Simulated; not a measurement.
# Ga2S4Cd, HSE06: a self-consistent calculation at fixed positions

Program: an electronic-structure code (development build), plane waves with its own PAW datasets. The cell is a crystal's, with a point defect. It was generated, and needn't be a real material.

## Input

Lengths are in Å, energies in eV and positions fractional. Keys for the starting density, mixing and convergence are left out.

```yaml
crystal:
  lattice:
    - [0.025478, 5.448313, -0.070591]
    - [5.459834, 0.025478, 0.028353]
    - [2.717043, 2.800663, -4.871964]
  atoms:
    - { symbol: Ga, position: [0.496281, 0.517442, 0.987083] }
    - { symbol: S, position: [0.778955, 0.26544, 0.482902] }
    - { symbol: Cd, position: [0.006647, 0.020498, 0.97985] }
    - { symbol: S, position: [0.398702, 0.385993, 0.734514] }
    - { symbol: Ga, position: [0.596533, 0.120432, 0.263182] }
    - { symbol: S, position: [0.891942, 0.891495, 0.704863] }
    - { symbol: S, position: [0.128517, 0.595279, 0.287492] }
kpoints:
  mp_grid: { grid: [2, 2, 2], shift: [0, 0, 0] }
magnetization:
  spin_polarized: false
scf:
  occupations: { method: fermi_dirac }
hamiltonian:
  pseudopotentials: { kind: paw }
  xc: hse06
basis:
  ecutwfc: 420
```

## Result

The hybrid ran on the mesh above. Its free energy and density were then corrected to a 4×4×4 mesh, by adding the change that a PBE run showed between the two meshes.

- Free energy: -19432.7150 eV per cell, -2776.1021 eV per atom (its zero depends on the PAW datasets)
- Valence electrons: 70
- k-points at the start of the run: 8
- Spin: not polarised

Electrons near each atom are the smooth valence density's integral over a sphere (radii in Å: Ga 1.40, S 1.32, Cd 1.40). The spheres may overlap, only waves up to 11 Å⁻¹ are summed, and the values aren't ionic charges.

| Atom | Electrons |
|---|---|
| Ga 1 | 12.43 |
| S 2 | 5.59 |
| Cd 3 | 19.04 |
| S 4 | 5.50 |
| Ga 5 | 12.13 |
| S 6 | 5.41 |
| S 7 | 5.51 |

Long-wave Fourier components of the smooth valence density, as the integral over the cell of the density times exp(-iG·r), in electrons:

| h k l | d, Å | Re | Im |
|---|---|---|---|
| 0 0 1 | 4.849 | 19.9 | -4.25 |
| 1 0 1 | 4.803 | 8.18 | 1.76 |
| 0 1 0 | 4.779 | 9.80 | -10.4 |
| 0 1 1 | 4.736 | 0.40 | -0.70 |
| 1 0 0 | 4.697 | 0.35 | 6.45 |
| 1 1 1 | 3.874 | 28.7 | 0.99 |
| 1 -1 0 | 3.838 | 15.6 | 1.98 |
| 1 -1 1 | 3.048 | 24.5 | 21.5 |
| 1 1 2 | 3.043 | 25.7 | -15.3 |
| 1 1 0 | 3.011 | 23.6 | 13.2 |
| 1 -1 -1 | 2.972 | 25.7 | -16.8 |
| 1 0 2 | 2.813 | 10.4 | -1.14 |
| 0 1 -1 | 2.795 | 8.54 | 4.78 |
| 0 1 2 | 2.769 | 0.65 | 3.78 |

This state isn't known to be the ground state.
